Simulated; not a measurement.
# Zr4Mg2Pb2, a composed functional: a self-consistent calculation at fixed positions

Program: an electronic-structure code (development build), plane waves with its own PAW datasets. The cell is a known structure type with other elements put in, at an estimated volume. It was generated, and needn't be a real material.

## Input

Lengths are in Å, energies in eV and positions fractional. Keys for the starting density, mixing and convergence are left out.

```yaml
crystal:
  lattice:
    - [4.899685, 0.0, 0.0]
    - [-2.449842, 4.243252, 0.0]
    - [0.0, 0.0, 9.752386]
  atoms:
    - { symbol: Zr, position: [0.3333, 0.6667, 0.5808] }
    - { symbol: Zr, position: [0.6666, 0.3333, 0.0808] }
    - { symbol: Zr, position: [0.3333, 0.6667, 0.9192] }
    - { symbol: Zr, position: [0.6667, 0.3334, 0.4192] }
    - { symbol: Mg, position: [0.0, 0.0, 0.25] }
    - { symbol: Mg, position: [0.0, 0.0, 0.75] }
    - { symbol: Pb, position: [0.3333, 0.6667, 0.25] }
    - { symbol: Pb, position: [0.6666, 0.3333, 0.75] }
kpoints:
  mp_grid: { grid: [4, 4, 2], shift: [0.0, 0.0, 0.0] }
magnetization:
  spin_polarized: false
scf:
  occupations: { method: fermi_dirac, width: 0.0399 }
  lower_state_search: "off"
hamiltonian:
  pseudopotentials: { kind: paw }
  xc: { exchange: { rpw86: 0.51, slater: 0.49 }, correlation: pbesol }
basis:
  ecutwfc: 420
```

## Result

- Free energy: -43913.1211 eV per cell, -5489.1401 eV per atom (its zero depends on the PAW datasets)
- Energy extrapolated to zero smearing: -43913.0911 eV per cell
- Valence electrons: 96
- k-points at the start of the run: 20
- Spin: not polarised

Electrons near each atom are the smooth valence density's integral over a sphere (radii in Å: Zr 1.40, Mg 1.40, Pb 1.40). The spheres may overlap, only waves up to 11 Å⁻¹ are summed, and the values aren't ionic charges.

| Atom | Electrons |
|---|---|
| Zr 1 | 9.94 |
| Zr 2 | 9.94 |
| Zr 3 | 9.94 |
| Zr 4 | 9.94 |
| Mg 5 | 8.99 |
| Mg 6 | 8.99 |
| Pb 7 | 12.23 |
| Pb 8 | 12.23 |

Long-wave Fourier components of the smooth valence density, as its integral over the cell times exp(-iG·r), in electrons:

| h k l | d, Å | Re | Im |
|---|---|---|---|
| 0 0 2 | 4.876 | -19.8 | 0.00 |
| 0 1 0 | 4.243 | -9.96 | 0.00 |
| 1 0 0 | 4.243 | -9.97 | -0.01 |
| 1 -1 0 | 4.243 | -9.98 | -0.01 |
| 0 1 1 | 3.891 | 3.48 | 0.00 |
| 0 1 -1 | 3.891 | -3.48 | 0.00 |
| 1 0 1 | 3.891 | -3.48 | -0.01 |
| 1 0 -1 | 3.891 | 3.47 | 0.00 |
| 1 -1 1 | 3.891 | 3.48 | 0.00 |
| 1 -1 -1 | 3.891 | -3.48 | 0.00 |
| 0 1 2 | 3.201 | -13.1 | 0.00 |
| 0 1 -2 | 3.201 | -13.1 | 0.00 |
| 1 0 2 | 3.201 | -13.1 | 0.00 |
| 1 0 -2 | 3.201 | -13.1 | 0.00 |

This state isn't known to be the ground state.
